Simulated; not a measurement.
# O2LiV, a composed functional: a self-consistent calculation at fixed positions

Program: an electronic-structure code (development build), plane waves with its own PAW datasets. The cell is a known structure type with other elements put in, at an estimated volume. It was generated, and needn't be a real material.

## Input

Lengths are in Å, energies in eV and positions fractional. Keys for the starting density, mixing and convergence are left out.

```yaml
crystal:
  lattice:
    - [2.9669346, 0.0, 0.0]
    - [-1.48346781, 2.56944096, 0.0]
    - [0.0, -1.7129576, 4.91970207]
  atoms:
    - { symbol: O, position: [0.2416, 0.4832, 0.7248] }
    - { symbol: O, position: [0.7584, 0.5168, 0.2752] }
    - { symbol: Li, position: [0.0, 0.0, 0.0] }
    - { symbol: V, position: [0.5, 0.0, 0.5], spin: 2.0 }
kpoints:
  mp_grid: { grid: [7, 7, 4], shift: [0, 0, 0] }
magnetization:
  spin_polarized: true
scf:
  occupations: { method: cold, width: 0.2783 }
hamiltonian:
  pseudopotentials: { kind: paw }
  xc: { preset: r2scan0, exx: 0.058 }
basis:
  ecutwfc: 500
```

## Result

- Free energy: -4263.7455 eV per cell, -1065.9364 eV per atom (its zero depends on the PAW datasets)
- Energy extrapolated to zero smearing: -4263.7455 eV per cell
- Valence electrons: 28
- k-points at the start of the run: 60
- Spin: collinear
- Total spin moment of the cell: about 2.0 μB

Electrons near each atom are the smooth valence density's integral over a sphere (radii in Å: O 0.95, Li 1.40, V 1.40). The spheres may overlap, only waves up to 11 Å⁻¹ are summed, and the values aren't ionic charges. The spin moments are the program's own, from other spheres that don't overlap.

| Atom | Electrons | Spin moment, μB |
|---|---|---|
| O 1 | 5.78 | 0.03 |
| O 2 | 5.78 | 0.03 |
| Li 3 | 3.09 | 0.00 |
| V 4 | 12.73 | 1.56 |

Long-wave Fourier components of the smooth valence density, as its integral over the cell times exp(-iG·r), in electrons:

| h k l | d, Å | Re | Im |
|---|---|---|---|
| 0 0 1 | 4.920 | -9.99 | 0.00 |
| 0 1 -1 | 2.531 | -5.09 | 0.00 |
| 1 0 0 | 2.531 | -5.09 | 0.00 |
| 1 -1 0 | 2.531 | -5.09 | 0.00 |
| 0 0 2 | 2.460 | 1.44 | 0.00 |
| 0 1 0 | 2.427 | 1.01 | 0.00 |
| 1 0 -1 | 2.427 | 1.01 | 0.00 |
| 1 -1 1 | 2.427 | 1.01 | 0.00 |
| 0 1 -2 | 2.109 | 14.0 | 0.00 |
| 1 0 1 | 2.109 | 14.0 | 0.00 |
| 1 -1 -1 | 2.109 | 14.0 | 0.00 |
| 0 1 1 | 1.938 | -2.60 | 0.00 |
| 1 -1 2 | 1.938 | -2.60 | 0.00 |
| 1 0 -2 | 1.938 | -2.60 | 0.00 |

This state isn't known to be the ground state. A hybrid can settle in a wrong state on a partly filled d or f shell, so these values are doubtful.
